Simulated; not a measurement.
# Nd2Se4, a composed functional: a self-consistent calculation at fixed positions

Program: an electronic-structure code (development build), plane waves with its own PAW datasets. The cell is a known structure type with other elements put in, at an estimated volume. It was generated, and needn't be a real material.

## Input

Lengths are in Å, energies in eV and positions fractional. Keys for the starting density, mixing and convergence are left out.

```yaml
crystal:
  lattice:
    - [0.0, 4.154893, 4.154893]
    - [4.154893, 0.0, 4.154893]
    - [4.154893, 4.154893, 0.0]
  atoms:
    - { symbol: Nd, position: [0.0, 0.0, 0.0] }
    - { symbol: Nd, position: [0.25, 0.25, 0.25] }
    - { symbol: Se, position: [0.625, 0.625, 0.625] }
    - { symbol: Se, position: [0.125, 0.625, 0.625] }
    - { symbol: Se, position: [0.625, 0.625, 0.125] }
    - { symbol: Se, position: [0.625, 0.125, 0.625] }
kpoints:
  mp_grid: { grid: [2, 2, 2], shift: [0, 0, 0] }
magnetization:
  spin_polarized: false
scf:
  occupations: { method: fermi_dirac, width: 0.0521 }
hamiltonian:
  pseudopotentials: { kind: paw }
  xc: { exchange: pbe, correlation: pbe, exx: { coeff: 0.439 } }
basis:
  ecutwfc: 420
```

## Result

The hybrid ran on the mesh above. Its free energy and density were then corrected to a 4×4×4 mesh, by adding the change that a PBE run showed between the two meshes.

- Free energy: -36548.6583 eV per cell, -6091.4431 eV per atom (its zero depends on the PAW datasets)
- Valence electrons: 92
- Spin: not polarised

Electrons near each atom are the smooth valence density's integral over a sphere (radii in Å: Nd 1.40, Se 1.40). The spheres may overlap, only waves up to 11 Å⁻¹ are summed, and the values aren't ionic charges.

| Atom | Electrons |
|---|---|
| Nd 1 | 11.47 |
| Nd 2 | 11.47 |
| Se 3 | 14.99 |
| Se 4 | 15.00 |
| Se 5 | 14.99 |
| Se 6 | 14.99 |

Long-wave Fourier components of the smooth valence density, as its integral over the cell times exp(-iG·r), in electrons:

| h k l | d, Å | Re | Im |
|---|---|---|---|
| 0 0 1 | 4.798 | -9.27 | 9.27 |
| 0 1 0 | 4.798 | -9.27 | 9.27 |
| 1 0 0 | 4.798 | -9.32 | 9.32 |
| 1 1 1 | 4.798 | -9.27 | -9.27 |
| 0 1 1 | 4.155 | 0.00 | -0.02 |
| 1 0 1 | 4.155 | 0.00 | 0.02 |
| 1 1 0 | 4.155 | 0.00 | 0.02 |
| 0 1 -1 | 2.938 | 12.8 | 0.00 |
| 1 0 -1 | 2.938 | 12.7 | 0.00 |
| 1 1 2 | 2.938 | 12.8 | 0.00 |
| 1 2 1 | 2.938 | 12.8 | 0.00 |
| 1 -1 0 | 2.938 | 12.7 | 0.00 |
| 2 1 1 | 2.938 | 12.7 | 0.00 |
| 0 1 2 | 2.506 | 18.8 | 18.8 |

This state isn't known to be the ground state.
